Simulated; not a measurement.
# NaBeH3, a composed functional: a self-consistent calculation at fixed positions

Program: an electronic-structure code (development build), plane waves with its own PAW datasets. The cell matches entry 4343940 of the Crystallography Open Database, at 0.996 times its volume per atom.

## Input

Lengths are in Å, energies in eV and positions fractional. Keys for the starting density, mixing and convergence are left out.

```yaml
crystal:
  lattice:
    - [3.261822, 0.0, 0.0]
    - [0.0, 3.261822, 0.0]
    - [0.0, 0.0, 3.261822]
  atoms:
    - { symbol: Na, position: [0.5, 0.5, 0.5] }
    - { symbol: Be, position: [0.0, 0.0, 0.0] }
    - { symbol: H, position: [0.0, 0.0, 0.5] }
    - { symbol: H, position: [0.5, 0.0, 0.0] }
    - { symbol: H, position: [0.0, 0.5, 0.0] }
kpoints:
  mp_grid: { grid: [6, 6, 6], shift: [0.5, 0.5, 0.5] }
magnetization:
  spin_polarized: false
scf:
  occupations: { method: cold, width: 0.0501 }
  lower_state_search: "off"
hamiltonian:
  pseudopotentials: { kind: paw }
  xc: { exchange: r2scan, correlation: pbesol }
basis:
  ecutwfc: 500
```

## Result

- Free energy: -1633.5916 eV per cell, -326.7183 eV per atom (its zero depends on the PAW datasets)
- Energy extrapolated to zero smearing: -1633.5916 eV per cell
- Valence electrons: 14
- k-points at the start of the run: 10
- Spin: not polarised

Electrons near each atom are the smooth valence density's integral over a sphere (radii in Å: Na 1.40, Be 1.31, H 0.66). The spheres may overlap, only waves up to 11 Å⁻¹ are summed, and the values aren't ionic charges.

| Atom | Electrons |
|---|---|
| Na 1 | 8.47 |
| Be 2 | 2.21 |
| H 3 | 0.74 |
| H 4 | 0.74 |
| H 5 | 0.74 |

Long-wave Fourier components of the smooth valence density, as its integral over the cell times exp(-iG·r), in electrons:

| h k l | d, Å | Re | Im |
|---|---|---|---|
| 0 0 1 | 3.262 | -5.44 | 0.00 |
| 0 1 0 | 3.262 | -5.44 | 0.00 |
| 1 0 0 | 3.262 | -5.44 | 0.00 |
| 0 1 1 | 2.307 | 5.39 | 0.00 |
| 0 1 -1 | 2.307 | 5.39 | 0.00 |
| 1 0 1 | 2.307 | 5.39 | 0.00 |
| 1 0 -1 | 2.307 | 5.39 | 0.00 |
| 1 1 0 | 2.307 | 5.39 | 0.00 |
| 1 -1 0 | 2.307 | 5.39 | 0.00 |
| 1 1 1 | 1.883 | -6.51 | 0.00 |
| 1 1 -1 | 1.883 | -6.51 | 0.00 |
| 1 -1 1 | 1.883 | -6.51 | 0.00 |
| 1 -1 -1 | 1.883 | -6.51 | 0.00 |
| 0 0 2 | 1.631 | 5.46 | 0.00 |

This state isn't known to be the ground state.
